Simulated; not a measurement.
# NiSiF6, r2SCAN: a self-consistent calculation at fixed positions

Program: an electronic-structure code (development build), plane waves with its own PAW datasets. The cell is disordered. It was generated, and needn't be a real material.

## Input

Lengths are in Å, energies in eV and positions fractional. Keys for the starting density, mixing and convergence are left out.

```yaml
crystal:
  lattice:
    - [4.868942, -0.586023, -0.83992]
    - [-0.160666, 5.008611, 0.268981]
    - [-0.189358, -0.592897, 3.948862]
  atoms:
    - { symbol: Ni, position: [0.549473, 0.118392, 0.614124] }
    - { symbol: Si, position: [0.169506, 0.393018, 0.951099] }
    - { symbol: F, position: [0.167537, 0.874335, 0.106646] }
    - { symbol: F, position: [0.865076, 0.082414, 0.193306] }
    - { symbol: F, position: [0.542064, 0.780697, 0.09413] }
    - { symbol: F, position: [0.024922, 0.941671, 0.624732] }
    - { symbol: F, position: [0.483363, 0.60348, 0.516896] }
    - { symbol: F, position: [0.89159, 0.466, 0.408643] }
kpoints:
  mp_grid: { grid: [4, 4, 5], shift: [0.5, 0.5, 0.5] }
magnetization:
  spin_polarized: false
scf:
  occupations: { method: fermi_dirac, width: 0.1482 }
  lower_state_search: "off"
hamiltonian:
  pseudopotentials: { kind: paw }
  xc: r2scan
basis:
  ecutwfc: 500
```

## Result

- Free energy: -11326.4514 eV per cell, -1415.8064 eV per atom (its zero depends on the PAW datasets)
- Energy extrapolated to zero smearing: -11326.0205 eV per cell
- Valence electrons: 64
- k-points at the start of the run: 40
- Spin: not polarised

Electrons near each atom are the smooth valence density's integral over a sphere (radii in Å: Ni 1.38, Si 1.40, F 0.96). The spheres may overlap, only waves up to 11 Å⁻¹ are summed, and the values aren't ionic charges.

| Atom | Electrons |
|---|---|
| Ni 1 | 16.55 |
| Si 2 | 2.34 |
| F 3 | 6.53 |
| F 4 | 6.53 |
| F 5 | 6.53 |
| F 6 | 6.53 |
| F 7 | 6.57 |
| F 8 | 6.56 |

Long-wave Fourier components of the smooth valence density, as its integral over the cell times exp(-iG·r), in electrons:

| h k l | d, Å | Re | Im |
|---|---|---|---|
| 0 1 0 | 4.914 | 15.7 | 0.57 |
| 1 0 0 | 4.799 | -7.83 | 6.26 |
| 0 0 1 | 3.888 | -13.4 | -0.87 |
| 1 -1 0 | 3.793 | -8.75 | -0.33 |
| 1 0 -1 | 3.397 | 5.57 | 2.80 |
| 0 1 -1 | 3.260 | -4.23 | 4.22 |
| 1 1 0 | 3.160 | 7.18 | 1.56 |
| 0 1 1 | 2.875 | 9.17 | 14.0 |
| 1 -1 -1 | 2.815 | -2.48 | 9.04 |
| 1 1 -1 | 2.775 | 14.7 | -2.33 |
| 1 0 1 | 2.747 | 8.25 | -15.3 |
| 1 -1 1 | 2.625 | 13.3 | 4.97 |
| 0 2 0 | 2.457 | 8.16 | -8.84 |
| 2 0 0 | 2.400 | 20.6 | -4.88 |

This state isn't known to be the ground state.
